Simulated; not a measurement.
# In2Ce4Ge4, a composed functional +U: a self-consistent calculation at fixed positions

Program: an electronic-structure code (development build), plane waves with its own PAW datasets. The cell is strained, with displaced atoms. It was generated, and needn't be a real material.

## Input

Lengths are in Å, energies in eV and positions fractional. Keys for the starting density, mixing and convergence are left out.

```yaml
crystal:
  lattice:
    - [7.438872, 0.089456, 0.050434]
    - [0.089456, 7.656684, -0.043113]
    - [0.029215, -0.024974, 4.463839]
  atoms:
    - { symbol: In, position: [0.018881, 0.994217, 0.981383] }
    - { symbol: In, position: [0.507532, 0.490455, 0.018709] }
    - { symbol: Ce, position: [0.169369, 0.686047, 0.491705] }
    - { symbol: Ce, position: [0.310529, 0.183038, 0.502935] }
    - { symbol: Ce, position: [0.814642, 0.309121, 0.509702] }
    - { symbol: Ce, position: [0.669136, 0.835333, 0.486322] }
    - { symbol: Ge, position: [0.381851, 0.882289, 0.998335] }
    - { symbol: Ge, position: [0.116925, 0.395711, 0.021723] }
    - { symbol: Ge, position: [0.624038, 0.112237, 0.013489] }
    - { symbol: Ge, position: [0.876792, 0.616287, 0.015608] }
kpoints:
  mp_grid: { grid: [3, 3, 4], shift: [0.0, 0.0, 0.5] }
magnetization:
  spin_polarized: false
scf:
  occupations: { method: fermi_dirac }
hamiltonian:
  pseudopotentials: { kind: paw }
  xc:
    exchange: { pbe: { weight: 1.0, kappa: 0.465, mu: 0.232 } }
    correlation: lda
  hubbard: { projectors: atomic, sites: [{ species: Ce, l: f, u_eff: 2.84 }] }
basis:
  ecutwfc: 420
```

## Result

- Free energy: -55177.1133 eV per cell, -5517.7113 eV per atom (its zero depends on the PAW datasets)
- Energy extrapolated to zero smearing: -55176.8443 eV per cell
- Valence electrons: 130
- k-points at the start of the run: 18
- Spin: not polarised

Electrons near each atom are the smooth valence density's integral over a sphere (radii in Å: In 1.40, Ce 1.40, Ge 1.40). The spheres may overlap, only waves up to 11 Å⁻¹ are summed, and the values aren't ionic charges.

| Atom | Electrons |
|---|---|
| In 1 | 11.54 |
| In 2 | 11.51 |
| Ce 3 | 9.37 |
| Ce 4 | 9.35 |
| Ce 5 | 9.35 |
| Ce 6 | 9.36 |
| Ge 7 | 13.10 |
| Ge 8 | 13.11 |
| Ge 9 | 13.11 |
| Ge 10 | 13.09 |

Eigenvalues of the Hubbard occupation matrices (for one spin):

- Ce 3 4f: 0.01 0.01 0.01 0.02 0.02 0.02 0.48
- Ce 4 4f: 0.01 0.01 0.01 0.01 0.02 0.02 0.49
- Ce 5 4f: 0.01 0.01 0.01 0.02 0.02 0.02 0.49
- Ce 6 4f: 0.01 0.01 0.01 0.02 0.02 0.03 0.47

Long-wave Fourier components of the smooth valence density, as its integral over the cell times exp(-iG·r), in electrons:

| h k l | d, Å | Re | Im |
|---|---|---|---|
| 0 1 0 | 7.655 | 1.21 | 0.16 |
| 1 0 0 | 7.437 | 0.28 | -0.21 |
| 1 1 0 | 5.399 | -11.1 | 0.35 |
| 1 -1 0 | 5.272 | -13.1 | -1.43 |
| 0 0 1 | 4.463 | 36.2 | -4.05 |
| 0 1 -1 | 3.875 | -1.70 | -2.06 |
| 1 0 1 | 3.850 | 0.42 | 1.12 |
| 0 1 1 | 3.837 | -1.07 | 4.47 |
| 0 2 0 | 3.827 | 8.47 | 2.14 |
| 1 0 -1 | 3.804 | -0.78 | -0.95 |
| 2 0 0 | 3.718 | 4.76 | -4.78 |
| 1 1 1 | 3.443 | -0.35 | 2.30 |
| 1 1 -1 | 3.437 | -3.68 | -3.63 |
| 1 2 0 | 3.437 | 13.4 | -2.35 |

This state isn't known to be the ground state.
